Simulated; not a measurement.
# Hf2Si4, a composed functional: a self-consistent calculation at fixed positions

Program: an electronic-structure code (development build), plane waves with its own PAW datasets. The cell is a crystal's, with a point defect. It was generated, and needn't be a real material.

## Input

Lengths are in Å, energies in eV and positions fractional. Keys for the starting density, mixing and convergence are left out.

```yaml
crystal:
  lattice:
    - [3.574898, 0.014674, 0.064406]
    - [1.758338, -7.137921, -0.045609]
    - [-0.063862, -0.03889, -3.653557]
  atoms:
    - { symbol: Hf, position: [0.447678, 0.152949, 0.771876] }
    - { symbol: Si, position: [0.540947, 0.897035, 0.27709] }
    - { symbol: Hf, position: [0.091167, 0.789791, 0.774134] }
    - { symbol: Si, position: [0.888264, 0.206387, 0.232844] }
    - { symbol: Si, position: [0.797211, 0.467317, 0.805503] }
    - { symbol: Si, position: [0.223181, 0.49558, 0.246471] }
kpoints:
  mp_grid: { grid: [5, 3, 5], shift: [0.5, 0.5, 0.5] }
magnetization:
  spin_polarized: false
scf:
  occupations: { method: fermi_dirac }
  lower_state_search: "off"
hamiltonian:
  pseudopotentials: { kind: paw }
  xc: { exchange: r2scan, correlation: pbesol }
basis:
  ecutwfc: 500
```

## Result

- Free energy: -34055.4677 eV per cell, -5675.9113 eV per atom (its zero depends on the PAW datasets)
- Energy extrapolated to zero smearing: -34055.4461 eV per cell
- Valence electrons: 68
- k-points at the start of the run: 38
- Spin: not polarised

Electrons near each atom are the smooth valence density's integral over a sphere (radii in Å: Hf 1.40, Si 1.40). The spheres may overlap, only waves up to 11 Å⁻¹ are summed, and the values aren't ionic charges.

| Atom | Electrons |
|---|---|
| Hf 1 | 24.47 |
| Si 2 | 3.82 |
| Hf 3 | 24.14 |
| Si 4 | 3.86 |
| Si 5 | 3.73 |
| Si 6 | 3.64 |

Long-wave Fourier components of the smooth valence density, as its integral over the cell times exp(-iG·r), in electrons:

| h k l | d, Å | Re | Im |
|---|---|---|---|
| 0 1 0 | 7.144 | 16.8 | 1.70 |
| 0 0 1 | 3.651 | 6.20 | 35.1 |
| 0 2 0 | 3.572 | -21.4 | -7.50 |
| 1 0 0 | 3.473 | -1.67 | -15.0 |
| 1 1 0 | 3.460 | -2.07 | 22.7 |
| 0 1 1 | 3.280 | -1.38 | 13.8 |
| 0 1 -1 | 3.223 | 4.26 | -13.3 |
| 1 -1 0 | 2.869 | -11.7 | -30.5 |
| 1 2 0 | 2.848 | -8.31 | 29.9 |
| 0 2 1 | 2.581 | 4.62 | -19.5 |
| 1 0 -1 | 2.567 | -12.4 | -0.27 |
| 1 1 -1 | 2.549 | 18.9 | 3.69 |
| 0 2 -1 | 2.526 | -9.72 | 17.3 |
| 1 1 1 | 2.476 | -18.2 | 1.58 |

This state isn't known to be the ground state.
